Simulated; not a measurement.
# Fe2Si2Gd, PBE: a self-consistent calculation at fixed positions

Program: an electronic-structure code (development build), plane waves with its own PAW datasets. The cell is a known structure type with other elements put in, then strained and with its atoms displaced. It was generated, and needn't be a real material.

## Input

Lengths are in Å, energies in eV and positions fractional. Keys for the starting density, mixing and convergence are left out.

```yaml
crystal:
  lattice:
    - [-0.002573, 3.865549, 0.006116]
    - [3.876009, -0.002573, 0.033201]
    - [1.892362, 1.923317, -5.124133]
  atoms:
    - { symbol: Fe, position: [0.797013, 0.257985, 0.461743] }
    - { symbol: Fe, position: [0.255559, 0.714276, 0.471531] }
    - { symbol: Si, position: [0.415407, 0.423444, 0.263602] }
    - { symbol: Si, position: [0.630943, 0.535162, 0.760425] }
    - { symbol: Gd, position: [0.98099, 0.001055, 0.004302] }
kpoints:
  mp_grid: { grid: [5, 5, 4], shift: [0.0, 0.5, 0.0] }
magnetization:
  spin_polarized: true
scf:
  occupations: { method: fermi_dirac }
hamiltonian:
  pseudopotentials: { kind: paw }
  xc: pbe
basis:
  ecutwfc: 420
```

## Result

- Free energy: -19565.7745 eV per cell, -3913.1549 eV per atom (its zero depends on the PAW datasets)
- Energy extrapolated to zero smearing: -19565.7009 eV per cell
- Valence electrons: 58
- k-points at the start of the run: 51
- Spin: collinear
- Total spin moment of the cell: about 5.2 μB

Electrons near each atom are the smooth valence density's integral over a sphere (radii in Å: Fe 1.40, Si 1.40, Gd 1.40). The spheres may overlap, only waves up to 11 Å⁻¹ are summed, and the values aren't ionic charges. The spin moments are the program's own, from other spheres that don't overlap.

| Atom | Electrons | Spin moment, μB |
|---|---|---|
| Fe 1 | 16.17 | -0.93 |
| Fe 2 | 16.27 | -0.88 |
| Si 3 | 4.75 | 0.01 |
| Si 4 | 3.64 | 0.02 |
| Gd 5 | 15.84 | 6.92 |

Long-wave Fourier components of the smooth valence density, as its integral over the cell times exp(-iG·r), in electrons:

| h k l | d, Å | Re | Im |
|---|---|---|---|
| 0 0 1 | 5.143 | -13.3 | -6.32 |
| 0 1 0 | 3.647 | 5.38 | -0.82 |
| 1 0 0 | 3.622 | 12.6 | 1.28 |
| 1 0 1 | 3.615 | 7.46 | 1.52 |
| 0 1 1 | 3.606 | 13.6 | 0.35 |
| 1 -1 0 | 2.739 | -10.1 | 6.21 |
| 1 1 1 | 2.735 | -10.0 | -2.14 |
| 0 1 -1 | 2.590 | 13.0 | -0.21 |
| 0 0 2 | 2.572 | 26.5 | 8.22 |
| 1 0 -1 | 2.569 | 6.60 | 2.48 |
| 1 0 2 | 2.561 | 11.3 | 0.61 |
| 0 1 2 | 2.546 | 8.60 | -1.42 |
| 1 1 0 | 2.429 | 28.0 | -0.54 |
| 1 -1 1 | 2.427 | 28.5 | -0.15 |

This state isn't known to be the ground state.
